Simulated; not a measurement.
# ZrRb2Cl6, PBE0: a self-consistent calculation at fixed positions

Program: an electronic-structure code (development build), plane waves with its own PAW datasets. The cell is strained, with displaced atoms. It was generated, and needn't be a real material. It carries a charge of +1 e.

## Input

Lengths are in Å, energies in eV and positions fractional. Keys for the starting density, mixing and convergence are left out.

```yaml
crystal:
  lattice:
    - [0.080819, 5.062322, 5.057422]
    - [4.992235, 0.088158, 5.050083]
    - [4.956982, 5.01973, 0.12341]
  atoms:
    - { symbol: Zr, position: [0.015077, 0.001673, 0.982077] }
    - { symbol: Rb, position: [0.232288, 0.288037, 0.246205] }
    - { symbol: Rb, position: [0.750612, 0.736619, 0.7578] }
    - { symbol: Cl, position: [0.811271, 0.230904, 0.211945] }
    - { symbol: Cl, position: [0.267062, 0.770166, 0.226208] }
    - { symbol: Cl, position: [0.228478, 0.749711, 0.779437] }
    - { symbol: Cl, position: [0.795085, 0.206388, 0.756083] }
    - { symbol: Cl, position: [0.273948, 0.211871, 0.737182] }
    - { symbol: Cl, position: [0.76711, 0.749538, 0.24717] }
kpoints:
  mp_grid: { grid: [2, 2, 2], shift: [0, 0, 0] }
magnetization:
  spin_polarized: false
scf:
  occupations: { method: fermi_dirac }
hamiltonian:
  pseudopotentials: { kind: paw }
  xc: pbe0
total_charge: 1
basis:
  ecutwfc: 420
```

## Result

The hybrid ran on the mesh above. Its free energy and density were then corrected to a 3×3×3 mesh, by adding the change that a PBE run showed between the two meshes.

- Free energy: -17226.3273 eV per cell, -1914.0364 eV per atom (its zero depends on the PAW datasets)
- Valence electrons: 71
- k-points at the start of the run: 8
- Spin: not polarised

Electrons near each atom are the smooth valence density's integral over a sphere (radii in Å: Zr 1.40, Rb 1.40, Cl 1.28). The spheres may overlap, only waves up to 11 Å⁻¹ are summed, and the values aren't ionic charges.

| Atom | Electrons |
|---|---|
| Zr 1 | 10.41 |
| Rb 2 | 7.44 |
| Rb 3 | 7.43 |
| Cl 4 | 6.29 |
| Cl 5 | 6.17 |
| Cl 6 | 6.30 |
| Cl 7 | 6.33 |
| Cl 8 | 6.23 |
| Cl 9 | 6.16 |

Long-wave Fourier components of the smooth valence density, as the integral over the cell of the density times exp(-iG·r), in electrons:

| h k l | d, Å | Re | Im |
|---|---|---|---|
| 1 1 1 | 5.856 | 11.8 | 0.10 |
| 1 0 0 | 5.730 | 13.8 | -1.38 |
| 0 1 0 | 5.720 | 11.5 | 0.45 |
| 0 0 1 | 5.666 | 12.9 | 1.13 |
| 1 0 1 | 4.995 | 7.06 | -0.81 |
| 1 1 0 | 4.990 | 6.53 | -2.57 |
| 0 1 1 | 4.933 | 6.88 | 4.36 |
| 2 1 1 | 3.577 | 8.44 | 1.22 |
| 1 2 1 | 3.550 | 8.26 | -2.64 |
| 1 1 2 | 3.526 | 8.33 | 1.29 |
| 1 -1 0 | 3.495 | 8.83 | 2.28 |
| 0 1 -1 | 3.485 | 8.35 | -1.97 |
| 1 0 -1 | 3.468 | 8.95 | -0.23 |
| 2 2 1 | 3.050 | 0.54 | -0.24 |

This state isn't known to be the ground state.
